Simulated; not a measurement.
# Sr2Pd4, r2SCAN with spin-orbit coupling: a self-consistent calculation at fixed positions

Program: an electronic-structure code (development build), plane waves with its own PAW datasets. The cell matches entry 1523821 of the Crystallography Open Database, at 1.022 times its volume per atom.

## Input

Lengths are in Å, energies in eV and positions fractional. Keys for the starting density, mixing and convergence are left out.

```yaml
crystal:
  lattice:
    - [0.0, 3.928581, 3.928581]
    - [3.928581, 0.0, 3.928581]
    - [3.928581, 3.928581, 0.0]
  atoms:
    - { symbol: Sr, position: [0.0, 0.0, 0.0] }
    - { symbol: Sr, position: [0.25, 0.25, 0.25] }
    - { symbol: Pd, position: [0.625, 0.625, 0.625] }
    - { symbol: Pd, position: [0.125, 0.625, 0.625] }
    - { symbol: Pd, position: [0.625, 0.625, 0.125] }
    - { symbol: Pd, position: [0.625, 0.125, 0.625] }
kpoints:
  mp_grid: { grid: [4, 4, 4], shift: [0.0, 0.0, 0.0] }
magnetization:
  noncollinear: true
  spin_orbit: true
scf:
  occupations: { method: fermi_dirac, width: 0.0733 }
hamiltonian:
  pseudopotentials: { kind: paw_fr }
  xc: r2scan
basis:
  ecutwfc: 500
```

## Result

- Free energy: -35019.3899 eV per cell, -5836.5650 eV per atom (its zero depends on the PAW datasets)
- Energy extrapolated to zero smearing: -35019.3650 eV per cell
- Valence electrons: 92
- k-points at the start of the run: 8
- Spin: spinor wavefunctions, with every site's spin moment under 0.01 μB

Electrons near each atom are the smooth valence density's integral over a sphere (radii in Å: Sr 1.40, Pd 1.40). The spheres may overlap, only waves up to 11 Å⁻¹ are summed, and the values aren't ionic charges.

| Atom | Electrons |
|---|---|
| Sr 1 | 8.10 |
| Sr 2 | 8.10 |
| Pd 3 | 17.35 |
| Pd 4 | 17.35 |
| Pd 5 | 17.35 |
| Pd 6 | 17.35 |

Long-wave Fourier components of the smooth valence density, as its integral over the cell times exp(-iG·r), in electrons:

| h k l | d, Å | Re | Im |
|---|---|---|---|
| 0 0 1 | 4.536 | -14.2 | 14.2 |
| 0 1 0 | 4.536 | -14.2 | 14.2 |
| 1 0 0 | 4.536 | -14.2 | 14.2 |
| 1 1 1 | 4.536 | -14.2 | -14.2 |
| 0 1 -1 | 2.778 | 8.28 | 0.00 |
| 1 0 -1 | 2.778 | 8.28 | 0.00 |
| 1 1 2 | 2.778 | 8.28 | 0.00 |
| 1 2 1 | 2.778 | 8.28 | 0.00 |
| 1 -1 0 | 2.778 | 8.28 | 0.00 |
| 2 1 1 | 2.778 | 8.28 | 0.00 |
| 0 1 2 | 2.369 | 16.5 | 16.5 |
| 0 2 1 | 2.369 | 16.5 | 16.5 |
| 1 0 2 | 2.369 | 16.5 | 16.5 |
| 1 1 -1 | 2.369 | 16.5 | -16.5 |

This state isn't known to be the ground state.
